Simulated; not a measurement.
# MoRe6, a composed functional: a self-consistent calculation at fixed positions

Program: an electronic-structure code (development build), plane waves with its own PAW datasets. The system is an isolated atom, molecule or cluster in a periodic box.

## Input

Lengths are in Å, energies in eV and positions fractional. Keys for the starting density, mixing and convergence are left out.

```yaml
crystal:
  lattice:
    - [14.820483, 0.0, 0.0]
    - [0.0, 13.461476, 0.0]
    - [0.0, 0.0, 15.512632]
  atoms:
    - { symbol: Mo, position: [0.499995565, 0.576614324, 0.501957873] }
    - { symbol: Re, position: [0.549659962, 0.381910851, 0.519457145] }
    - { symbol: Re, position: [0.523017125, 0.534541838, 0.668587279] }
    - { symbol: Re, position: [0.474376868, 0.618089149, 0.331412721] }
    - { symbol: Re, position: [0.371099195, 0.459712767, 0.436315801] }
    - { symbol: Re, position: [0.653109579, 0.543696281, 0.414447349] }
    - { symbol: Re, position: [0.346890421, 0.605513022, 0.58785425] }
kpoints:
  mp_grid: { grid: [1, 1, 1], shift: [0.0, 0.0, 0.0] }
magnetization:
  spin_polarized: false
scf:
  occupations: { method: cold, width: 0.1078 }
  lower_state_search: "off"
hamiltonian:
  pseudopotentials: { kind: paw }
  xc: { exchange: { rpw86: 0.75, b88: 0.25 }, correlation: pbe }
basis:
  ecutwfc: 420
```

## Result

- Free energy: -70554.9430 eV per cell, -10079.2776 eV per atom (its zero depends on the PAW datasets)
- Energy extrapolated to zero smearing: -70554.9271 eV per cell
- Valence electrons: 104
- k-points at the start of the run: 1
- Spin: not polarised

Electrons near each atom are the smooth valence density's integral over a sphere (radii in Å: Mo 1.40, Re 1.40). The spheres may overlap, only waves up to 11 Å⁻¹ are summed, and the values aren't ionic charges.

| Atom | Electrons |
|---|---|
| Mo 1 | 12.53 |
| Re 2 | 13.06 |
| Re 3 | 13.10 |
| Re 4 | 13.07 |
| Re 5 | 13.08 |
| Re 6 | 13.08 |
| Re 7 | 13.10 |

Long-wave Fourier components of the smooth valence density, as its integral over the cell times exp(-iG·r), in electrons:

| h k l | d, Å | Re | Im |
|---|---|---|---|
| 0 0 1 | 15.513 | -80.9 | -3.55 |
| 1 0 0 | 14.820 | -83.1 | -6.32 |
| 0 1 0 | 13.461 | -86.9 | 18.6 |
| 1 0 1 | 10.716 | 67.3 | 7.07 |
| 1 0 -1 | 10.716 | 59.6 | 3.26 |
| 0 1 1 | 10.167 | 70.4 | -8.24 |
| 0 1 -1 | 10.167 | 64.9 | -12.4 |
| 1 1 0 | 9.965 | 74.4 | -9.77 |
| 1 -1 0 | 9.965 | 63.7 | 18.5 |
| 1 1 1 | 8.384 | -64.0 | 7.74 |
| 1 1 -1 | 8.384 | -49.9 | -1.53 |
| 1 -1 1 | 8.384 | -47.4 | -15.7 |
| 1 -1 -1 | 8.384 | -49.3 | -6.03 |
| 0 0 2 | 7.756 | 33.7 | 5.85 |

This state isn't known to be the ground state.
